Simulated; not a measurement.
# Sb2Li2Ti2F, r2SCAN +U: a self-consistent calculation at fixed positions

Program: an electronic-structure code (development build), plane waves with its own PAW datasets. The cell is a known structure type with other elements put in, at an estimated volume. It was generated, and needn't be a real material.

## Input

Lengths are in Å, energies in eV and positions fractional. Keys for the starting density, mixing and convergence are left out.

```yaml
crystal:
  lattice:
    - [0.0, 3.96619665, 0.0]
    - [3.96619665, 0.0, 0.0]
    - [1.98309833, 1.98309833, -7.90733412]
  atoms:
    - { symbol: Sb, position: [0.12149, 0.12149, 0.75702] }
    - { symbol: Sb, position: [0.87851, 0.87851, 0.24298] }
    - { symbol: Li, position: [0.3188, 0.3188, 0.3624] }
    - { symbol: Li, position: [0.6812, 0.6812, 0.6376] }
    - { symbol: Ti, position: [0.5, 0.0, 0.0] }
    - { symbol: Ti, position: [0.0, 0.5, 0.0] }
    - { symbol: F, position: [0.5, 0.5, 0.0] }
kpoints:
  mp_grid: { grid: [5, 5, 3], shift: [0.5, 0.5, 0.5] }
magnetization:
  spin_polarized: true
scf:
  occupations: { method: fermi_dirac }
hamiltonian:
  pseudopotentials: { kind: paw }
  xc: r2scan
  hubbard:
    projectors: all-electron-ortho-atomic
    sites: [{ species: Ti, l: d, u: 6.19, j: 0.62 }]
basis:
  ecutwfc: 500
```

## Result

- Free energy: -19223.8439 eV per cell, -2746.2634 eV per atom (its zero depends on the PAW datasets)
- Energy extrapolated to zero smearing: -19223.7997 eV per cell
- Valence electrons: 67
- k-points at the start of the run: 38 (the crystal's symmetry wasn't imposed)
- Spin: collinear
- Total spin moment of the cell: about 0.0 μB

Electrons near each atom are the smooth valence density's integral over a sphere (radii in Å: Sb 1.40, Li 1.40, Ti 1.40, F 0.96). The spheres may overlap, only waves up to 11 Å⁻¹ are summed, and the values aren't ionic charges. The spin moments are the program's own, from other spheres that don't overlap.

| Atom | Electrons | Spin moment, μB |
|---|---|---|
| Sb 1 | 13.43 | 0.00 |
| Sb 2 | 13.43 | 0.00 |
| Li 3 | 2.51 | 0.00 |
| Li 4 | 2.51 | 0.00 |
| Ti 5 | 11.41 | -1.17 |
| Ti 6 | 11.41 | 1.17 |
| F 7 | 6.95 | 0.00 |

Long-wave Fourier components of the smooth valence density, as its integral over the cell times exp(-iG·r), in electrons:

| h k l | d, Å | Re | Im |
|---|---|---|---|
| 0 0 1 | 7.907 | 26.4 | 0.00 |
| 0 0 2 | 3.954 | 1.18 | 0.00 |
| 0 1 1 | 3.847 | 7.93 | 0.00 |
| 1 0 1 | 3.847 | 7.93 | 0.00 |
| 0 1 0 | 3.847 | 7.96 | 0.00 |
| 1 0 0 | 3.847 | 7.96 | 0.00 |
| 0 1 2 | 3.169 | -14.2 | 0.00 |
| 1 0 2 | 3.169 | -14.2 | 0.00 |
| 0 1 -1 | 3.169 | -14.2 | 0.00 |
| 1 0 -1 | 3.169 | -14.2 | 0.00 |
| 1 1 1 | 2.804 | 11.6 | 0.00 |
| 1 -1 0 | 2.804 | 11.6 | 0.00 |
| 1 1 2 | 2.643 | -9.63 | 0.00 |
| 1 -1 1 | 2.643 | -9.69 | 0.00 |

This state isn't known to be the ground state.
